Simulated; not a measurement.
# P6As4Mn, a composed functional: a self-consistent calculation at fixed positions

Program: an electronic-structure code (development build), plane waves with its own PAW datasets. The cell is a known structure type with other elements put in, then strained and with its atoms displaced. It was generated, and needn't be a real material.

## Input

Lengths are in Å, energies in eV and positions fractional. Keys for the starting density, mixing and convergence are left out.

```yaml
crystal:
  lattice:
    - [7.212715, 0.081182, -0.051581]
    - [-3.536052, 6.258514, 0.015682]
    - [-0.026871, -0.006081, 3.737559]
  atoms:
    - { symbol: P, position: [0.197045, 0.756314, 0.518761] }
    - { symbol: P, position: [0.52079, 0.744124, 0.514479] }
    - { symbol: P, position: [0.17562, 0.39445, 0.607716] }
    - { symbol: As, position: [0.817676, 0.19547, 0.519998] }
    - { symbol: As, position: [0.309378, 0.12349, 0.614068] }
    - { symbol: As, position: [0.878083, 0.647311, 0.455763] }
    - { symbol: As, position: [0.283403, 0.60937, 0.025593] }
    - { symbol: Mn, position: [0.042462, 0.036488, 0.8758] }
    - { symbol: P, position: [0.532124, 0.48101, 0.940639] }
    - { symbol: P, position: [0.994456, 0.477163, 0.047842] }
    - { symbol: P, position: [0.480157, 0.082117, 0.036505] }
kpoints:
  mp_grid: { grid: [3, 3, 5], shift: [0.0, 0.5, 0.0] }
magnetization:
  spin_polarized: false
scf:
  occupations: { method: fermi_dirac }
  lower_state_search: "off"
hamiltonian:
  pseudopotentials: { kind: paw }
  xc: { exchange: { rpw86: 0.12, b88: 0.88 }, correlation: pbesol }
basis:
  ecutwfc: 420
```

## Result

- Free energy: -27970.1834 eV per cell, -2542.7439 eV per atom (its zero depends on the PAW datasets)
- Energy extrapolated to zero smearing: -27970.0245 eV per cell
- Valence electrons: 105
- k-points at the start of the run: 23
- Spin: not polarised

Electrons near each atom are the smooth valence density's integral over a sphere (radii in Å: P 1.39, As 1.40, Mn 1.40). The spheres may overlap, only waves up to 11 Å⁻¹ are summed, and the values aren't ionic charges.

| Atom | Electrons |
|---|---|
| P 1 | 5.46 |
| P 2 | 4.68 |
| P 3 | 5.46 |
| As 4 | 14.12 |
| As 5 | 15.06 |
| As 6 | 14.42 |
| As 7 | 15.71 |
| Mn 8 | 14.79 |
| P 9 | 4.47 |
| P 10 | 5.84 |
| P 11 | 4.68 |

Long-wave Fourier components of the smooth valence density, as its integral over the cell times exp(-iG·r), in electrons:

| h k l | d, Å | Re | Im |
|---|---|---|---|
| 1 0 0 | 6.319 | 16.0 | -14.0 |
| 0 1 0 | 6.298 | 1.45 | -3.45 |
| 1 -1 0 | 6.198 | -0.86 | -1.84 |
| 0 0 1 | 3.737 | -11.1 | 14.0 |
| 1 1 0 | 3.664 | 6.37 | -2.67 |
| 2 -1 0 | 3.605 | 6.13 | -8.75 |
| 1 -2 0 | 3.594 | 10.9 | -7.45 |
| 1 0 -1 | 3.237 | -13.6 | -21.5 |
| 0 1 -1 | 3.218 | -15.9 | -6.89 |
| 1 -1 -1 | 3.216 | 2.49 | 3.03 |
| 0 1 1 | 3.210 | 6.95 | 21.9 |
| 1 0 1 | 3.197 | 4.16 | -14.6 |
| 1 -1 1 | 3.185 | 8.56 | 26.2 |
| 2 0 0 | 3.160 | -9.51 | 20.3 |

This state isn't known to be the ground state.
